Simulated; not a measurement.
# Cs8Au8Te8, r2SCAN: a self-consistent calculation at fixed positions

Program: an electronic-structure code (development build), plane waves with its own PAW datasets. The cell is strained, with displaced atoms. It was generated, and needn't be a real material.

## Input

Lengths are in Å, energies in eV and positions fractional. Keys for the starting density, mixing and convergence are left out.

```yaml
crystal:
  lattice:
    - [6.218866, 5.380945, -0.005629]
    - [-6.082889, 5.214824, 6.991049]
    - [6.016388, -5.152446, 6.887128]
  atoms:
    - { symbol: Cs, position: [0.386573, 0.412677, 0.285872] }
    - { symbol: Cs, position: [0.375201, 0.934262, 0.795562] }
    - { symbol: Cs, position: [0.873284, 0.659043, 0.028432] }
    - { symbol: Cs, position: [0.904628, 0.154855, 0.538194] }
    - { symbol: Cs, position: [0.122404, 0.85189, 0.474591] }
    - { symbol: Cs, position: [0.118208, 0.342799, 0.966848] }
    - { symbol: Cs, position: [0.627434, 0.077028, 0.188477] }
    - { symbol: Cs, position: [0.63328, 0.564465, 0.729757] }
    - { symbol: Au, position: [0.012729, 0.9897, 0.959672] }
    - { symbol: Au, position: [0.01494, 0.496238, 0.494339] }
    - { symbol: Au, position: [0.496245, 0.730112, 0.247754] }
    - { symbol: Au, position: [0.499999, 0.242703, 0.741315] }
    - { symbol: Au, position: [0.767978, 0.616176, 0.367932] }
    - { symbol: Au, position: [0.747103, 0.137088, 0.908761] }
    - { symbol: Au, position: [0.239594, 0.860606, 0.166221] }
    - { symbol: Au, position: [0.264778, 0.376418, 0.62761] }
    - { symbol: Te, position: [0.63256, 0.869647, 0.474506] }
    - { symbol: Te, position: [0.616756, 0.355797, 0.956677] }
    - { symbol: Te, position: [0.110922, 0.082637, 0.196487] }
    - { symbol: Te, position: [0.122044, 0.592936, 0.719684] }
    - { symbol: Te, position: [0.859644, 0.419708, 0.310646] }
    - { symbol: Te, position: [0.878583, 0.915021, 0.796703] }
    - { symbol: Te, position: [0.399807, 0.644294, 0.01709] }
    - { symbol: Te, position: [0.368835, 0.201042, 0.54323] }
kpoints:
  mp_grid: { grid: [3, 2, 2], shift: [0.0, 0.0, 0.0] }
magnetization:
  spin_polarized: false
scf:
  occupations: { method: fermi_dirac, width: 0.0902 }
  lower_state_search: "off"
hamiltonian:
  pseudopotentials: { kind: paw }
  xc: r2scan
basis:
  ecutwfc: 500
```

## Result

- Free energy: -206767.0996 eV per cell, -8615.2958 eV per atom (its zero depends on the PAW datasets)
- Energy extrapolated to zero smearing: -206767.0994 eV per cell
- Valence electrons: 352
- k-points at the start of the run: 8
- Spin: not polarised

Electrons near each atom are the smooth valence density's integral over a sphere (radii in Å: Cs 1.40, Au 1.40, Te 1.40). The spheres may overlap, only waves up to 11 Å⁻¹ are summed, and the values aren't ionic charges.

| Atom | Electrons |
|---|---|
| Cs 1 | 6.70 |
| Cs 2 | 6.69 |
| Cs 3 | 6.70 |
| Cs 4 | 6.70 |
| Cs 5 | 6.69 |
| Cs 6 | 6.69 |
| Cs 7 | 6.69 |
| Cs 8 | 6.71 |
| Au 9 | 18.28 |
| Au 10 | 18.00 |
| Au 11 | 17.80 |
| Au 12 | 18.03 |
| Au 13 | 18.02 |
| Au 14 | 17.88 |
| Au 15 | 17.79 |
| Au 16 | 18.25 |
| Te 17 | 14.07 |
| Te 18 | 14.22 |
| Te 19 | 14.16 |
| Te 20 | 14.19 |
| Te 21 | 14.51 |
| Te 22 | 14.61 |
| Te 23 | 14.13 |
| Te 24 | 14.71 |

Long-wave Fourier components of the smooth valence density, as the integral over the cell of the density times exp(-iG·r), in electrons:

| h k l | d, Å | Re | Im |
|---|---|---|---|
| 0 1 0 | 10.482 | -7.19 | -3.58 |
| 0 0 1 | 10.347 | 1.66 | 4.08 |
| 1 0 0 | 8.133 | 1.28 | -0.27 |
| 0 1 -1 | 7.878 | -3.79 | 0.03 |
| 0 1 1 | 6.939 | 84.2 | 6.25 |
| 1 -1 0 | 6.755 | 8.42 | -6.39 |
| 1 0 1 | 6.722 | -0.03 | 6.25 |
| 1 1 0 | 6.140 | 7.96 | 7.75 |
| 1 -1 1 | 6.132 | 6.43 | 9.24 |
| 1 0 -1 | 6.110 | -6.62 | 6.85 |
| 1 1 -1 | 5.280 | 183 | -1.41 |
| 1 1 1 | 5.280 | 1.93 | -6.07 |
| 1 -1 -1 | 5.277 | 3.64 | -5.23 |
| 0 2 0 | 5.241 | 10.0 | 2.87 |

This state isn't known to be the ground state.
